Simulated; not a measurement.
# O3TiDy, HSE06: a self-consistent calculation at fixed positions

Program: an electronic-structure code (development build), plane waves with its own PAW datasets. The cell is a known structure type with other elements put in, at an estimated volume. It was generated, and needn't be a real material.

## Input

Lengths are in Å, energies in eV and positions fractional. Keys for the starting density, mixing and convergence are left out.

```yaml
crystal:
  lattice:
    - [3.810251, 0.0, 0.0]
    - [0.0, 3.810251, 0.0]
    - [0.0, 0.0, 3.810251]
  atoms:
    - { symbol: O, position: [0.5, 0.5, 0.0] }
    - { symbol: O, position: [0.0, 0.5, 0.5] }
    - { symbol: O, position: [0.5, 0.0, 0.5] }
    - { symbol: Ti, position: [0.5, 0.5, 0.5] }
    - { symbol: Dy, position: [0.0, 0.0, 0.0] }
kpoints:
  mp_grid: { grid: [3, 3, 3], shift: [0, 0, 0] }
magnetization:
  spin_polarized: false
scf:
  occupations: { method: fermi_dirac }
hamiltonian:
  pseudopotentials: { kind: paw }
  xc: hse06
basis:
  ecutwfc: 420
```

## Result

The hybrid ran on the mesh above. Its free energy and density were then corrected to a 5×5×5 mesh, by adding the change that a PBE run showed between the two meshes.

- Free energy: -14809.7460 eV per cell, -2961.9492 eV per atom (its zero depends on the PAW datasets)
- Valence electrons: 50
- Spin: not polarised

Electrons near each atom are the smooth valence density's integral over a sphere (radii in Å: O 0.95, Ti 1.40, Dy 1.40). The spheres may overlap, only waves up to 11 Å⁻¹ are summed, and the values aren't ionic charges.

| Atom | Electrons |
|---|---|
| O 1 | 5.84 |
| O 2 | 5.84 |
| O 3 | 5.84 |
| Ti 4 | 12.55 |
| Dy 5 | 17.87 |

Long-wave Fourier components of the smooth valence density, as the integral over the cell of the density times exp(-iG·r), in electrons:

| h k l | d, Å | Re | Im |
|---|---|---|---|
| 0 0 1 | 3.810 | 1.22 | 0.00 |
| 0 1 0 | 3.810 | 1.20 | 0.00 |
| 1 0 0 | 3.810 | 1.20 | 0.00 |
| 0 1 1 | 2.694 | 14.1 | 0.00 |
| 0 1 -1 | 2.694 | 14.1 | 0.00 |
| 1 0 1 | 2.694 | 14.1 | 0.00 |
| 1 0 -1 | 2.694 | 14.1 | 0.00 |
| 1 1 0 | 2.694 | 14.1 | 0.00 |
| 1 -1 0 | 2.694 | 14.1 | 0.00 |
| 1 1 1 | 2.200 | 14.9 | 0.00 |
| 1 1 -1 | 2.200 | 14.9 | 0.00 |
| 1 -1 1 | 2.200 | 14.9 | 0.00 |
| 1 -1 -1 | 2.200 | 14.9 | 0.00 |
| 0 0 2 | 1.905 | 21.3 | 0.00 |

A later search on this cell and these settings reached a lower state, so the state above isn't the ground state. Spin polarisation was switched off, and a magnetic state may lie much lower.
